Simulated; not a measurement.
# H6Cs2Pt, PBE: a self-consistent calculation at fixed positions

Program: an electronic-structure code (development build), plane waves with its own PAW datasets. The cell is a known structure type with other elements put in, at an estimated volume. It was generated, and needn't be a real material.

## Input

Lengths are in Å, energies in eV and positions fractional. Keys for the starting density, mixing and convergence are left out.

```yaml
crystal:
  lattice:
    - [0.0, 4.157161, 4.157161]
    - [4.157161, 0.0, 4.157161]
    - [4.157161, 4.157161, 0.0]
  atoms:
    - { symbol: H, position: [0.7647, 0.2353, 0.2353] }
    - { symbol: H, position: [0.2353, 0.7647, 0.2353] }
    - { symbol: H, position: [0.2353, 0.7647, 0.7647] }
    - { symbol: H, position: [0.7647, 0.2353, 0.7647] }
    - { symbol: H, position: [0.2353, 0.2353, 0.7647] }
    - { symbol: H, position: [0.7647, 0.7647, 0.2353] }
    - { symbol: Cs, position: [0.25, 0.25, 0.25] }
    - { symbol: Cs, position: [0.75, 0.75, 0.75] }
    - { symbol: Pt, position: [0.0, 0.0, 0.0] }
kpoints:
  mp_grid: { grid: [4, 4, 4], shift: [0.0, 0.0, 0.0] }
magnetization:
  spin_polarized: false
scf:
  occupations: { method: fermi_dirac }
  lower_state_search: "off"
hamiltonian:
  pseudopotentials: { kind: paw }
  xc: pbe
basis:
  ecutwfc: 420
```

## Result

- Free energy: -23959.7805 eV per cell, -2662.1978 eV per atom (its zero depends on the PAW datasets)
- Energy extrapolated to zero smearing: -23959.7805 eV per cell
- Valence electrons: 42
- k-points at the start of the run: 8
- Spin: not polarised

Electrons near each atom are the smooth valence density's integral over a sphere (radii in Å: H 0.66, Cs 1.40, Pt 1.40). The spheres may overlap, only waves up to 11 Å⁻¹ are summed, and the values aren't ionic charges.

| Atom | Electrons |
|---|---|
| H 1 | 0.59 |
| H 2 | 0.59 |
| H 3 | 0.59 |
| H 4 | 0.59 |
| H 5 | 0.59 |
| H 6 | 0.59 |
| Cs 7 | 6.74 |
| Cs 8 | 6.74 |
| Pt 9 | 16.78 |

Long-wave Fourier components of the smooth valence density, as its integral over the cell times exp(-iG·r), in electrons:

| h k l | d, Å | Re | Im |
|---|---|---|---|
| 0 0 1 | 4.800 | 15.1 | 0.00 |
| 0 1 0 | 4.800 | 15.1 | 0.00 |
| 1 0 0 | 4.800 | 15.1 | 0.00 |
| 1 1 1 | 4.800 | 15.1 | 0.00 |
| 0 1 1 | 4.157 | 5.46 | 0.00 |
| 1 0 1 | 4.157 | 5.46 | 0.00 |
| 1 1 0 | 4.157 | 5.46 | 0.00 |
| 1 2 1 | 2.940 | 14.9 | 0.00 |
| 2 1 1 | 2.940 | 14.9 | 0.00 |
| 0 1 -1 | 2.940 | 14.9 | 0.00 |
| 1 0 -1 | 2.940 | 14.9 | 0.00 |
| 1 1 2 | 2.940 | 14.9 | 0.00 |
| 1 -1 0 | 2.940 | 14.9 | 0.00 |
| 0 1 2 | 2.507 | 8.62 | 0.00 |

This state isn't known to be the ground state.
